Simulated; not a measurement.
# MgZnAg2Cl, a composed functional: a self-consistent calculation at fixed positions

Program: an electronic-structure code (development build), plane waves with its own PAW datasets. The cell is a crystal's, with a point defect. It was generated, and needn't be a real material.

## Input

Lengths are in Å, energies in eV and positions fractional. Keys for the starting density, mixing and convergence are left out.

```yaml
crystal:
  lattice:
    - [0.055282, 3.464182, 3.565287]
    - [3.5781, 0.019778, 3.600792]
    - [3.590448, 3.512035, 0.00743]
  atoms:
    - { symbol: Mg, position: [0.009061, 0.005825, 0.996359] }
    - { symbol: Zn, position: [0.510671, 0.502874, 0.494903] }
    - { symbol: Ag, position: [0.250477, 0.234771, 0.232402] }
    - { symbol: Ag, position: [0.732187, 0.7418, 0.74411] }
    - { symbol: Cl, position: [0.649949, 0.399558, 0.157043] }
kpoints:
  mp_grid: { grid: [5, 5, 5], shift: [0.0, 0.0, 0.5] }
magnetization:
  spin_polarized: false
scf:
  occupations: { method: cold, width: 0.1602 }
  lower_state_search: "off"
hamiltonian:
  pseudopotentials: { kind: paw }
  xc: { exchange: r2scan, correlation: pbe }
basis:
  ecutwfc: 500
```

## Result

- Free energy: -21535.1868 eV per cell, -4307.0374 eV per atom (its zero depends on the PAW datasets)
- Energy extrapolated to zero smearing: -21535.1853 eV per cell
- Valence electrons: 67
- k-points at the start of the run: 63
- Spin: not polarised

Electrons near each atom are the smooth valence density's integral over a sphere (radii in Å: Mg 1.40, Zn 1.40, Ag 1.40, Cl 1.28). The spheres may overlap, only waves up to 11 Å⁻¹ are summed, and the values aren't ionic charges.

| Atom | Electrons |
|---|---|
| Mg 1 | 9.18 |
| Zn 2 | 12.17 |
| Ag 3 | 18.12 |
| Ag 4 | 18.60 |
| Cl 5 | 7.68 |

Long-wave Fourier components of the smooth valence density, as its integral over the cell times exp(-iG·r), in electrons:

| h k l | d, Å | Re | Im |
|---|---|---|---|
| 1 1 1 | 4.116 | -0.54 | -4.59 |
| 0 0 1 | 4.106 | 1.96 | -4.02 |
| 0 1 0 | 4.085 | -4.86 | -2.92 |
| 1 0 0 | 4.031 | -6.16 | 3.87 |
| 1 1 0 | 3.579 | -7.29 | -6.41 |
| 0 1 1 | 3.556 | -15.0 | -2.76 |
| 1 0 1 | 3.478 | -9.53 | -0.31 |
| 1 2 1 | 2.538 | 33.0 | 6.46 |
| 1 1 2 | 2.511 | 33.1 | 3.32 |
| 1 0 -1 | 2.507 | 32.8 | -1.74 |
| 0 1 -1 | 2.504 | 35.9 | -3.46 |
| 2 1 1 | 2.484 | 36.3 | 5.86 |
| 1 -1 0 | 2.463 | 35.1 | -3.53 |
| 1 2 0 | 2.159 | -2.20 | -0.69 |

This state isn't known to be the ground state.
